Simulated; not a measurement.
# S4Ge6Li4, revPBE: a self-consistent calculation at fixed positions

Program: an electronic-structure code (development build), plane waves with its own PAW datasets. The cell is a known structure type with other elements put in, then strained and with its atoms displaced. It was generated, and needn't be a real material.

## Input

Lengths are in Å, energies in eV and positions fractional. Keys for the starting density, mixing and convergence are left out.

```yaml
crystal:
  lattice:
    - [4.334062, 0.006308, -0.035215]
    - [2.153725, -9.011197, -0.07479]
    - [0.05487, -0.042235, -6.693248]
  atoms:
    - { symbol: S, position: [0.43249, 0.088725, 0.736805] }
    - { symbol: S, position: [0.59718, 0.907022, 0.255809] }
    - { symbol: S, position: [0.640827, 0.685764, 0.738044] }
    - { symbol: S, position: [0.332962, 0.308773, 0.230955] }
    - { symbol: Ge, position: [0.033862, 0.880969, 0.910207] }
    - { symbol: Ge, position: [0.946155, 0.112181, 0.420263] }
    - { symbol: Ge, position: [0.961855, 0.117907, 0.092542] }
    - { symbol: Ge, position: [0.055642, 0.867339, 0.541192] }
    - { symbol: Ge, position: [0.308996, 0.450115, 0.752264] }
    - { symbol: Ge, position: [0.724386, 0.554694, 0.244771] }
    - { symbol: Li, position: [0.192047, 0.629117, 0.44496] }
    - { symbol: Li, position: [0.775848, 0.375132, 0.95253] }
    - { symbol: Li, position: [0.808052, 0.382689, 0.561529] }
    - { symbol: Li, position: [0.181597, 0.621681, 0.079153] }
kpoints:
  mp_grid: { grid: [4, 2, 3], shift: [0.0, 0.0, 0.0] }
magnetization:
  spin_polarized: false
scf:
  occupations: { method: fermi_dirac, width: 0.0179 }
  lower_state_search: "off"
hamiltonian:
  pseudopotentials: { kind: paw }
  xc: revpbe
basis:
  ecutwfc: 420
```

## Result

- Free energy: -30228.8894 eV per cell, -2159.2064 eV per atom (its zero depends on the PAW datasets)
- Energy extrapolated to zero smearing: -30228.8814 eV per cell
- Valence electrons: 120
- k-points at the start of the run: 14
- Spin: not polarised

Electrons near each atom are the smooth valence density's integral over a sphere (radii in Å: S 1.32, Ge 1.40, Li 1.40). The spheres may overlap, only waves up to 11 Å⁻¹ are summed, and the values aren't ionic charges.

| Atom | Electrons |
|---|---|
| S 1 | 5.02 |
| S 2 | 5.07 |
| S 3 | 5.05 |
| S 4 | 5.06 |
| Ge 5 | 12.68 |
| Ge 6 | 13.00 |
| Ge 7 | 12.93 |
| Ge 8 | 12.88 |
| Ge 9 | 12.63 |
| Ge 10 | 12.67 |
| Li 11 | 3.02 |
| Li 12 | 2.87 |
| Li 13 | 2.80 |
| Li 14 | 2.88 |

Long-wave Fourier components of the smooth valence density, as its integral over the cell times exp(-iG·r), in electrons:

| h k l | d, Å | Re | Im |
|---|---|---|---|
| 0 1 0 | 9.014 | 10.6 | 1.82 |
| 0 0 1 | 6.692 | -1.98 | -3.41 |
| 0 1 1 | 5.406 | -10.2 | -5.14 |
| 0 1 -1 | 5.341 | 6.09 | -0.17 |
| 0 2 0 | 4.507 | 18.7 | -0.68 |
| 1 0 0 | 4.216 | 28.7 | 1.22 |
| 1 1 0 | 4.211 | 30.2 | 2.16 |
| 0 2 1 | 3.760 | -23.2 | -0.64 |
| 0 2 -1 | 3.716 | 25.3 | 0.16 |
| 1 1 1 | 3.595 | -23.5 | -0.16 |
| 1 0 1 | 3.588 | 19.1 | -4.88 |
| 1 0 -1 | 3.547 | -21.4 | 6.27 |
| 1 1 -1 | 3.534 | 19.6 | -1.24 |
| 1 -1 0 | 3.520 | 29.0 | -1.45 |

This state isn't known to be the ground state.
